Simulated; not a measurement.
# Ge2BaAl2, a composed functional: a self-consistent calculation at fixed positions

Program: an electronic-structure code (development build), plane waves with its own PAW datasets. The cell is strained, with displaced atoms. It was generated, and needn't be a real material.

## Input

Lengths are in Å, energies in eV and positions fractional. Keys for the starting density, mixing and convergence are left out.

```yaml
crystal:
  lattice:
    - [-0.04582, 4.110458, 0.065525]
    - [4.065758, -0.04582, -0.03349]
    - [2.063797, 1.927, -6.49399]
  atoms:
    - { symbol: Ge, position: [0.364249, 0.373347, 0.274786] }
    - { symbol: Ge, position: [0.617266, 0.642143, 0.738996] }
    - { symbol: Ba, position: [0.992307, 0.992416, 0.008696] }
    - { symbol: Al, position: [0.73151, 0.225725, 0.500561] }
    - { symbol: Al, position: [0.256824, 0.745716, 0.509348] }
kpoints:
  mp_grid: { grid: [5, 5, 3], shift: [0.5, 0.5, 0.5] }
magnetization:
  spin_polarized: false
scf:
  occupations: { method: fermi_dirac }
  lower_state_search: "off"
hamiltonian:
  pseudopotentials: { kind: paw }
  xc: { exchange: { b88: 0.64, rpbe: 0.36 }, correlation: lyp }
basis:
  ecutwfc: 420
```

## Result

- Free energy: -15653.2190 eV per cell, -3130.6438 eV per atom (its zero depends on the PAW datasets)
- Energy extrapolated to zero smearing: -15653.2016 eV per cell
- Valence electrons: 44
- k-points at the start of the run: 38
- Spin: not polarised

Electrons near each atom are the smooth valence density's integral over a sphere (radii in Å: Ge 1.40, Ba 1.40, Al 1.40). The spheres may overlap, only waves up to 11 Å⁻¹ are summed, and the values aren't ionic charges.

| Atom | Electrons |
|---|---|
| Ge 1 | 13.27 |
| Ge 2 | 13.26 |
| Ba 3 | 7.40 |
| Al 4 | 2.31 |
| Al 5 | 2.30 |

Long-wave Fourier components of the smooth valence density, as its integral over the cell times exp(-iG·r), in electrons:

| h k l | d, Å | Re | Im |
|---|---|---|---|
| 0 0 1 | 6.507 | 0.50 | -0.16 |
| 1 0 0 | 3.954 | -10.8 | -0.67 |
| 0 1 1 | 3.897 | -10.0 | 1.33 |
| 1 0 1 | 3.882 | -8.80 | -0.24 |
| 0 1 0 | 3.862 | -9.63 | 0.97 |
| 0 0 2 | 3.253 | -14.6 | 1.20 |
| 1 0 -1 | 3.031 | 19.0 | 1.94 |
| 0 1 2 | 2.990 | 19.3 | -2.35 |
| 0 1 -1 | 2.943 | 19.0 | 0.23 |
| 1 0 2 | 2.937 | 19.4 | -0.66 |
| 1 -1 0 | 2.922 | 21.4 | 2.12 |
| 1 1 1 | 2.858 | 21.2 | -0.61 |
| 1 -1 -1 | 2.700 | 2.26 | -0.04 |
| 1 -1 1 | 2.632 | 0.20 | -0.38 |

This state isn't known to be the ground state.
